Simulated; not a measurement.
# Sn2CeCo2, r2SCAN: a self-consistent calculation at fixed positions

Program: an electronic-structure code (development build), plane waves with its own PAW datasets. The cell is a known structure type with other elements put in, then strained and with its atoms displaced. It was generated, and needn't be a real material.

## Input

Lengths are in Å, energies in eV and positions fractional. Keys for the starting density, mixing and convergence are left out.

```yaml
crystal:
  lattice:
    - [-0.059613, 4.564651, -0.034339]
    - [4.478317, -0.059613, -0.024701]
    - [2.2376, 2.291789, -5.388246]
  atoms:
    - { symbol: Sn, position: [0.339222, 0.3539, 0.237689] }
    - { symbol: Sn, position: [0.682208, 0.653433, 0.705249] }
    - { symbol: Ce, position: [0.956471, 0.967686, 0.028448] }
    - { symbol: Co, position: [0.74722, 0.187559, 0.504261] }
    - { symbol: Co, position: [0.214103, 0.760635, 0.487856] }
kpoints:
  mp_grid: { grid: [4, 5, 4], shift: [0.5, 0.0, 0.0] }
magnetization:
  spin_polarized: false
scf:
  occupations: { method: fermi_dirac }
  lower_state_search: standard
hamiltonian:
  pseudopotentials: { kind: paw }
  xc: r2scan
basis:
  ecutwfc: 500
```

## Result

- Free energy: -28929.1508 eV per cell, -5785.8302 eV per atom (its zero depends on the PAW datasets)
- Energy extrapolated to zero smearing: -28928.9798 eV per cell
- Valence electrons: 74
- k-points at the start of the run: 40
- Spin: not polarised

Electrons near each atom are the smooth valence density's integral over a sphere (radii in Å: Sn 1.40, Ce 1.40, Co 1.39). The spheres may overlap, only waves up to 11 Å⁻¹ are summed, and the values aren't ionic charges.

| Atom | Electrons |
|---|---|
| Sn 1 | 12.45 |
| Sn 2 | 12.65 |
| Ce 3 | 9.17 |
| Co 4 | 16.70 |
| Co 5 | 16.70 |

Long-wave Fourier components of the smooth valence density, as its integral over the cell times exp(-iG·r), in electrons:

| h k l | d, Å | Re | Im |
|---|---|---|---|
| 0 0 1 | 5.358 | -24.7 | -2.71 |
| 1 0 1 | 4.221 | -14.6 | -1.91 |
| 1 0 0 | 4.176 | -0.04 | 2.91 |
| 0 1 1 | 4.147 | -13.2 | -3.17 |
| 0 1 0 | 4.115 | 1.19 | 2.73 |
| 1 -1 0 | 3.239 | -2.56 | 0.63 |
| 1 1 1 | 3.154 | -4.09 | -5.08 |
| 1 0 2 | 2.833 | 18.6 | 3.38 |
| 0 1 2 | 2.807 | 17.7 | 3.78 |
| 1 0 -1 | 2.792 | 16.0 | -1.85 |
| 0 1 -1 | 2.777 | 9.78 | -2.12 |
| 1 -1 1 | 2.775 | 26.8 | -0.73 |
| 1 -1 -1 | 2.768 | 23.4 | 0.22 |
| 1 1 2 | 2.740 | 29.9 | 9.33 |

This state isn't known to be the ground state.
